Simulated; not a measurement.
# LuOH4C, a composed functional: a self-consistent calculation at fixed positions

Program: an electronic-structure code (development build), plane waves with its own PAW datasets. The system is an isolated atom, molecule or cluster in a periodic box.

## Input

Lengths are in Å, energies in eV and positions fractional. Keys for the starting density, mixing and convergence are left out.

```yaml
crystal:
  lattice:
    - [17.044237, 0.0, 0.0]
    - [0.0, 13.908407, 0.0]
    - [0.0, 0.0, 14.421578]
  atoms:
    - { symbol: Lu, position: [0.496633526, 0.463808572, 0.517597382] }
    - { symbol: O, position: [0.360492112, 0.40227219, 0.575571228] }
    - { symbol: H, position: [0.328261416, 0.448630148, 0.612042075] }
    - { symbol: C, position: [0.62705219, 0.520625838, 0.461631037] }
    - { symbol: H, position: [0.633897015, 0.59772781, 0.483142283] }
    - { symbol: H, position: [0.671738584, 0.47612603, 0.492209581] }
    - { symbol: H, position: [0.627855757, 0.512055607, 0.387957925] }
kpoints:
  mp_grid: { grid: [1, 1, 1], shift: [0, 0, 0] }
magnetization:
  spin_polarized: true
scf:
  occupations: { method: fermi_dirac }
hamiltonian:
  pseudopotentials: { kind: paw }
  xc:
    exchange: pbe
    correlation: pbe
    exx: [{ coeff: 0.318, omega: 0.943 }, { coeff: 0.067 }]
basis:
  ecutwfc: 420
```

## Result

- Free energy: -15610.4305 eV per cell, -2230.0615 eV per atom (its zero depends on the PAW datasets)
- Energy extrapolated to zero smearing: -15610.4297 eV per cell
- Valence electrons: 39
- k-points at the start of the run: 1
- Spin: collinear
- Total spin moment of the cell: about 1.0 μB

Electrons near each atom are the smooth valence density's integral over a sphere (radii in Å: Lu 1.40, O 0.95, H 0.66, C 1.06). The spheres may overlap, only waves up to 11 Å⁻¹ are summed, and the values aren't ionic charges. The spin moments are the program's own, from other spheres that don't overlap.

| Atom | Electrons | Spin moment, μB |
|---|---|---|
| Lu 1 | 22.53 | 0.18 |
| O 2 | 5.70 | 0.00 |
| H 3 | 0.99 | 0.00 |
| C 4 | 4.37 | 0.02 |
| H 5 | 0.83 | 0.00 |
| H 6 | 0.88 | 0.00 |
| H 7 | 0.89 | 0.00 |

Long-wave Fourier components of the smooth valence density, as its integral over the cell times exp(-iG·r), in electrons:

| h k l | d, Å | Re | Im |
|---|---|---|---|
| 1 0 0 | 17.044 | -33.2 | -0.98 |
| 0 0 1 | 14.422 | -36.8 | 4.36 |
| 0 1 0 | 13.908 | -36.1 | -8.35 |
| 1 0 1 | 11.009 | 35.7 | -3.02 |
| 1 0 -1 | 11.009 | 27.6 | 4.05 |
| 1 1 0 | 10.776 | 27.1 | 7.23 |
| 1 -1 0 | 10.776 | 35.0 | -6.88 |
| 0 1 1 | 10.011 | 36.9 | 4.06 |
| 0 1 -1 | 10.011 | 31.5 | 11.4 |
| 1 1 1 | 8.632 | -31.5 | -4.69 |
| 1 1 -1 | 8.632 | -20.8 | -8.24 |
| 1 -1 1 | 8.632 | -34.7 | 11.1 |
| 1 -1 -1 | 8.632 | -31.5 | 2.43 |
| 2 0 0 | 8.522 | 20.6 | 1.21 |

This state isn't known to be the ground state.
